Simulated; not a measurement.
# Cs, PBE: a self-consistent calculation at fixed positions

Program: an electronic-structure code (development build), plane waves with its own PAW datasets. The cell is a known structure type with other elements put in, then strained and with its atoms displaced. It was generated, and needn't be a real material.

## Input

Lengths are in Å, energies in eV and positions fractional. Keys for the starting density, mixing and convergence are left out.

```yaml
crystal:
  lattice:
    - [-2.88823, 2.713588, 3.033044]
    - [2.81156, -2.704534, 2.94732]
    - [2.952659, 2.768963, -3.02399]
  atoms:
    - { symbol: Cs, position: [0.943935, 0.956967, 0.995255] }
kpoints:
  mp_grid: { grid: [5, 5, 5], shift: [0.0, 0.5, 0.5] }
magnetization:
  spin_polarized: false
scf:
  occupations: { method: fermi_dirac }
  lower_state_search: "off"
hamiltonian:
  pseudopotentials: { kind: paw }
  xc: pbe
basis:
  ecutwfc: 420
```

## Result

- Free energy: -5670.7470 eV per cell, -5670.7470 eV per atom (its zero depends on the PAW datasets)
- Energy extrapolated to zero smearing: -5670.7254 eV per cell
- Valence electrons: 9
- k-points at the start of the run: 63
- Spin: not polarised

Electrons near each atom are the smooth valence density's integral over a sphere (radii in Å: Cs 1.40). The spheres may overlap, only waves up to 11 Å⁻¹ are summed, and the values aren't ionic charges.

| Atom | Electrons |
|---|---|
| Cs 1 | 6.66 |

Long-wave Fourier components of the smooth valence density, as its integral over the cell times exp(-iG·r), in electrons:

| h k l | d, Å | Re | Im |
|---|---|---|---|
| 1 0 -1 | 4.204 | 4.61 | 1.54 |
| 0 1 0 | 4.096 | 4.56 | 1.26 |
| 1 0 0 | 4.048 | 4.39 | 1.61 |
| 0 1 -1 | 4.033 | 4.52 | 1.11 |
| 0 0 1 | 4.018 | 4.63 | 0.14 |
| 1 -1 0 | 3.926 | 4.50 | 0.37 |
| 1 1 -1 | 2.989 | 2.48 | 1.67 |
| 1 -1 -1 | 2.881 | 2.76 | 0.14 |
| 1 -1 1 | 2.741 | 2.44 | 0.27 |
| 1 1 -2 | 2.417 | 1.42 | 0.90 |
| 2 0 -1 | 2.402 | 1.29 | 1.03 |
| 1 0 -2 | 2.384 | 1.53 | 0.46 |
| 1 1 0 | 2.381 | 1.29 | 0.93 |
| 0 2 -1 | 2.355 | 1.33 | 0.75 |

This state isn't known to be the ground state.
